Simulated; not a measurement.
# PrN, PBE +U: a self-consistent calculation at fixed positions

Program: an electronic-structure code (development build), plane waves with its own PAW datasets. The cell is a known structure type with other elements put in, at an estimated volume. It was generated, and needn't be a real material.

## Input

Lengths are in Å, energies in eV and positions fractional. Keys for the starting density, mixing and convergence are left out.

```yaml
crystal:
  lattice:
    - [0.0, 2.46271868, 2.46271868]
    - [2.46271868, 0.0, 2.46271868]
    - [2.46271868, 2.46271868, 0.0]
  symmetry: { detect: false, time_reversal: true }
  atoms:
    - { symbol: Pr, position: [0.0, 0.0, 0.0], spin: 2.0 }
    - { symbol: "N", position: [0.5, 0.5, 0.5] }
kpoints:
  mp_grid: { grid: [6, 6, 6], shift: [0.0, 0.0, 0.0] }
magnetization:
  spin_polarized: true
scf:
  occupations: { method: fermi_dirac, width: 0.0285 }
  lower_state_search: "off"
hamiltonian:
  pseudopotentials: { kind: paw }
  xc: pbe
  hubbard:
    projectors: all-electron-ortho-atomic
    sites: [{ l: f, u_eff: 6.16, site: 0 }]
basis:
  ecutwfc: 420
```

## Result

- Free energy: -7320.0468 eV per cell, -3660.0234 eV per atom (its zero depends on the PAW datasets)
- Energy extrapolated to zero smearing: -7320.0462 eV per cell
- Valence electrons: 18
- k-points at the start of the run: 112
- Spin: collinear
- Total spin moment of the cell: about 2.0 μB

Electrons near each atom are the smooth valence density's integral over a sphere (radii in Å: Pr 1.40, N 1.02). The spheres may overlap, only waves up to 11 Å⁻¹ are summed, and the values aren't ionic charges. The spin moments are the program's own, from other spheres that don't overlap.

| Atom | Electrons | Spin moment, μB |
|---|---|---|
| Pr 1 | 10.65 | 1.90 |
| N 2 | 4.89 | -0.09 |

Eigenvalues of the Hubbard occupation matrices (spin up; spin down):

- Pr 1 4f: 0.01 0.01 0.01 0.02 0.02 0.98 0.99; 0.00 0.01 0.01 0.01 0.01 0.02 0.02

Long-wave Fourier components of the smooth valence density, as its integral over the cell times exp(-iG·r), in electrons:

| h k l | d, Å | Re | Im |
|---|---|---|---|
| 0 0 1 | 2.844 | 1.84 | 0.00 |
| 0 1 0 | 2.844 | 1.84 | 0.00 |
| 1 0 0 | 2.844 | 1.88 | 0.00 |
| 1 1 1 | 2.844 | 1.84 | 0.00 |
| 0 1 1 | 2.463 | 6.96 | 0.00 |
| 1 0 1 | 2.463 | 6.96 | 0.00 |
| 1 1 0 | 2.463 | 6.96 | 0.00 |
| 0 1 -1 | 1.741 | 2.90 | 0.00 |
| 1 0 -1 | 1.741 | 2.93 | 0.00 |
| 1 1 2 | 1.741 | 2.90 | 0.00 |
| 1 2 1 | 1.741 | 2.90 | 0.00 |
| 1 -1 0 | 1.741 | 2.93 | 0.00 |
| 2 1 1 | 1.741 | 2.93 | 0.00 |
| 0 1 2 | 1.485 | -0.51 | 0.00 |

This state isn't known to be the ground state. An open f shell has many self-consistent states, and a run often ends in a higher one.
